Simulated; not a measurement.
# Pr2O6Al2, PBE +U: a self-consistent calculation at fixed positions

Program: an electronic-structure code (development build), plane waves with its own PAW datasets. The cell is strained, with displaced atoms. It was generated, and needn't be a real material.

## Input

Lengths are in Å, energies in eV and positions fractional. Keys for the starting density, mixing and convergence are left out.

```yaml
crystal:
  lattice:
    - [2.711381, 1.837493, 4.239646]
    - [-2.68569, 1.632206, 4.296748]
    - [-0.164938, -3.098473, 4.136365]
  atoms:
    - { symbol: Pr, position: [0.250064, 0.253093, 0.25546], spin: 2.0 }
    - { symbol: Pr, position: [0.754149, 0.750324, 0.745871], spin: 2.0 }
    - { symbol: O, position: [0.794061, 0.713555, 0.248514] }
    - { symbol: O, position: [0.250467, 0.774929, 0.724269] }
    - { symbol: O, position: [0.699173, 0.250922, 0.792762] }
    - { symbol: O, position: [0.207809, 0.292327, 0.743403] }
    - { symbol: O, position: [0.761608, 0.197211, 0.29488] }
    - { symbol: O, position: [0.289286, 0.758195, 0.200709] }
    - { symbol: Al, position: [0.006516, 0.987845, 0.004323] }
    - { symbol: Al, position: [0.494973, 0.495826, 0.496246] }
kpoints:
  mp_grid: { grid: [4, 4, 4], shift: [0.5, 0.5, 0.0] }
magnetization:
  spin_polarized: true
scf:
  occupations: { method: fermi_dirac, width: 0.0108 }
hamiltonian:
  pseudopotentials: { kind: paw }
  xc: pbe
  hubbard:
    projectors: all-electron-ortho-atomic
    sites:
      - { species: Pr, l: f, u_eff: 2.49 }
      - { species: O, l: p, u_eff: 0.0 }
    v: [{ species: [Pr, O], l: [f, p], v: 0.89, r_cut: 2.893 }]
basis:
  ecutwfc: 420
```

## Result

- Free energy: -18364.8233 eV per cell, -1836.4823 eV per atom (its zero depends on the PAW datasets)
- Energy extrapolated to zero smearing: -18364.8233 eV per cell
- Valence electrons: 68
- k-points at the start of the run: 32
- Spin: collinear
- Total spin moment of the cell: about 4.0 μB

Electrons near each atom are the smooth valence density's integral over a sphere (radii in Å: Pr 1.40, O 0.95, Al 1.40). The spheres may overlap, only waves up to 11 Å⁻¹ are summed, and the values aren't ionic charges. The spin moments are the program's own, from other spheres that don't overlap.

| Atom | Electrons | Spin moment, μB |
|---|---|---|
| Pr 1 | 10.36 | 1.92 |
| Pr 2 | 10.38 | 1.91 |
| O 3 | 5.76 | -0.01 |
| O 4 | 5.77 | -0.01 |
| O 5 | 5.81 | -0.01 |
| O 6 | 5.76 | -0.01 |
| O 7 | 5.77 | -0.01 |
| O 8 | 5.86 | -0.01 |
| Al 9 | 4.02 | 0.00 |
| Al 10 | 3.81 | 0.00 |

Long-wave Fourier components of the smooth valence density, as the integral over the cell of the density times exp(-iG·r), in electrons:

| h k l | d, Å | Re | Im |
|---|---|---|---|
| 1 0 0 | 4.547 | 0.48 | -0.23 |
| 0 0 1 | 4.418 | 0.03 | 0.17 |
| 0 1 0 | 4.354 | 0.06 | 0.34 |
| 1 1 1 | 4.218 | 0.54 | -0.08 |
| 1 1 0 | 3.944 | -3.51 | 1.32 |
| 0 1 1 | 3.841 | -3.29 | 0.04 |
| 1 0 1 | 3.615 | -3.18 | -1.11 |
| 1 0 -1 | 2.855 | 1.40 | 0.11 |
| 1 -1 0 | 2.692 | 1.14 | 0.50 |
| 0 1 -1 | 2.671 | 1.23 | 1.85 |
| 2 1 1 | 2.660 | 2.26 | -1.25 |
| 1 2 1 | 2.659 | 1.97 | -0.79 |
| 1 1 2 | 2.577 | 1.62 | 0.11 |
| 2 1 0 | 2.407 | -7.97 | -0.16 |

This state isn't known to be the ground state. An open f shell has many self-consistent states, and a run often ends in a higher one.
